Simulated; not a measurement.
# Br6As2In2, PBE: a self-consistent calculation at fixed positions

Program: an electronic-structure code (development build), plane waves with its own PAW datasets. The cell is a known structure type with other elements put in, at an estimated volume. It was generated, and needn't be a real material.

## Input

Lengths are in Å, energies in eV and positions fractional. Keys for the starting density, mixing and convergence are left out.

```yaml
crystal:
  lattice:
    - [0.0, 7.062906, 0.0]
    - [3.088722, -3.531453, 5.360798]
    - [5.219432, 3.531453, -5.360798]
  atoms:
    - { symbol: Br, position: [0.2923, 0.2137, 0.6291] }
    - { symbol: Br, position: [0.7077, 0.7863, 0.3709] }
    - { symbol: As, position: [0.0, 0.0, 0.0] }
    - { symbol: In, position: [0.7662, 0.278, 0.7456] }
    - { symbol: In, position: [0.2338, 0.722, 0.2544] }
    - { symbol: As, position: [0.5, 0.5, 0.5] }
    - { symbol: Br, position: [0.2797, 0.2502, 0.1638] }
    - { symbol: Br, position: [0.1933, 0.7498, 0.8362] }
    - { symbol: Br, position: [0.7203, 0.7498, 0.8362] }
    - { symbol: Br, position: [0.8067, 0.2502, 0.1638] }
kpoints:
  mp_grid: { grid: [3, 3, 3], shift: [0.0, 0.0, 0.0] }
magnetization:
  spin_polarized: false
scf:
  occupations: { method: fermi_dirac }
  lower_state_search: "off"
hamiltonian:
  pseudopotentials: { kind: paw }
  xc: pbe
basis:
  ecutwfc: 420
```

## Result

- Free energy: -37607.4884 eV per cell, -3760.7488 eV per atom (its zero depends on the PAW datasets)
- Energy extrapolated to zero smearing: -37607.4054 eV per cell
- Valence electrons: 98
- k-points at the start of the run: 10
- Spin: not polarised

Electrons near each atom are the smooth valence density's integral over a sphere (radii in Å: Br 1.40, As 1.40, In 1.40). The spheres may overlap, only waves up to 11 Å⁻¹ are summed, and the values aren't ionic charges.

| Atom | Electrons |
|---|---|
| Br 1 | 6.20 |
| Br 2 | 6.20 |
| As 3 | 14.20 |
| In 4 | 11.18 |
| In 5 | 11.18 |
| As 6 | 14.10 |
| Br 7 | 6.12 |
| Br 8 | 6.12 |
| Br 9 | 6.12 |
| Br 10 | 6.12 |

Long-wave Fourier components of the smooth valence density, as its integral over the cell times exp(-iG·r), in electrons:

| h k l | d, Å | Re | Im |
|---|---|---|---|
| 0 0 1 | 7.199 | 3.50 | 0.00 |
| 0 1 0 | 5.953 | -1.29 | 0.00 |
| 1 0 0 | 5.898 | 1.06 | 0.00 |
| 1 -1 1 | 5.898 | 1.06 | 0.00 |
| 0 1 -1 | 5.361 | 14.2 | 0.00 |
| 1 0 1 | 5.337 | 14.6 | 0.00 |
| 1 -1 0 | 5.337 | 14.6 | 0.00 |
| 0 1 1 | 4.074 | 31.6 | 0.00 |
| 1 0 -1 | 4.050 | 38.3 | 0.00 |
| 1 -1 2 | 4.050 | 38.3 | 0.00 |
| 0 0 2 | 3.599 | -2.58 | 0.00 |
| 1 1 0 | 3.562 | 30.5 | 0.00 |
| 1 -2 1 | 3.562 | 30.5 | 0.00 |
| 0 1 -2 | 3.536 | 24.0 | 0.00 |

This state isn't known to be the ground state.
